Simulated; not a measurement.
# Sb4La3Pt7, PBE: a self-consistent calculation at fixed positions

Program: an electronic-structure code (development build), plane waves with its own PAW datasets. The cell is a known structure type with other elements put in, then strained and with its atoms displaced. It was generated, and needn't be a real material.

## Input

Lengths are in Å, energies in eV and positions fractional. Keys for the starting density, mixing and convergence are left out.

```yaml
crystal:
  lattice:
    - [-0.006928, 4.288609, 0.049894]
    - [7.912334, -2.157569, -0.261551]
    - [-1.496804, 2.053562, -8.049052]
  atoms:
    - { symbol: Sb, position: [0.359876, 0.133552, 0.410964] }
    - { symbol: Sb, position: [0.640488, 0.864203, 0.597252] }
    - { symbol: La, position: [0.17807, 0.659844, 0.313875] }
    - { symbol: La, position: [0.818607, 0.336465, 0.681955] }
    - { symbol: La, position: [0.496469, 6.3e-05, 0.000855] }
    - { symbol: Pt, position: [0.175074, 0.06638, 0.724734] }
    - { symbol: Pt, position: [0.830496, 0.931488, 0.273617] }
    - { symbol: Pt, position: [0.374805, 0.598554, 0.842351] }
    - { symbol: Pt, position: [0.618362, 0.408855, 0.154429] }
    - { symbol: Pt, position: [0.011312, 0.709778, 0.681978] }
    - { symbol: Pt, position: [0.994, 0.285528, 0.323058] }
    - { symbol: Pt, position: [0.508712, 0.491296, 0.494879] }
    - { symbol: Sb, position: [0.182943, 0.318683, 0.974798] }
    - { symbol: Sb, position: [0.834735, 0.678192, 0.028523] }
kpoints:
  mp_grid: { grid: [5, 3, 3], shift: [0.0, 0.5, 0.5] }
magnetization:
  spin_polarized: false
scf:
  occupations: { method: fermi_dirac }
  lower_state_search: "off"
hamiltonian:
  pseudopotentials: { kind: paw }
  xc: pbe
basis:
  ecutwfc: 420
```

## Result

- Free energy: -132360.1185 eV per cell, -9454.2942 eV per atom (its zero depends on the PAW datasets)
- Energy extrapolated to zero smearing: -132360.0052 eV per cell
- Valence electrons: 219
- k-points at the start of the run: 23
- Spin: not polarised

Electrons near each atom are the smooth valence density's integral over a sphere (radii in Å: Sb 1.40, La 1.40, Pt 1.40). The spheres may overlap, only waves up to 11 Å⁻¹ are summed, and the values aren't ionic charges.

| Atom | Electrons |
|---|---|
| Sb 1 | 13.38 |
| Sb 2 | 13.34 |
| La 3 | 8.40 |
| La 4 | 8.41 |
| La 5 | 8.25 |
| Pt 6 | 17.18 |
| Pt 7 | 17.16 |
| Pt 8 | 17.24 |
| Pt 9 | 17.30 |
| Pt 10 | 17.22 |
| Pt 11 | 17.22 |
| Pt 12 | 17.07 |
| Sb 13 | 13.44 |
| Sb 14 | 13.48 |

Long-wave Fourier components of the smooth valence density, as its integral over the cell times exp(-iG·r), in electrons:

| h k l | d, Å | Re | Im |
|---|---|---|---|
| 0 0 1 | 8.113 | -11.6 | 0.01 |
| 0 1 0 | 7.820 | -15.7 | -0.28 |
| 0 1 -1 | 6.116 | 10.2 | 0.91 |
| 0 1 1 | 5.245 | -35.9 | 2.58 |
| 1 0 0 | 4.061 | 2.06 | -0.97 |
| 0 0 2 | 4.057 | -12.8 | -0.23 |
| 1 -1 1 | 4.032 | 3.07 | -1.80 |
| 1 -1 0 | 3.997 | 31.1 | -2.50 |
| 1 0 1 | 3.942 | 26.7 | -1.39 |
| 0 2 0 | 3.910 | 1.49 | 0.11 |
| 0 1 -2 | 3.849 | -33.6 | -2.60 |
| 0 2 -1 | 3.753 | -30.2 | -0.01 |
| 0 1 2 | 3.396 | -0.63 | -3.15 |
| 1 0 -1 | 3.385 | -19.9 | -0.75 |

This state isn't known to be the ground state.
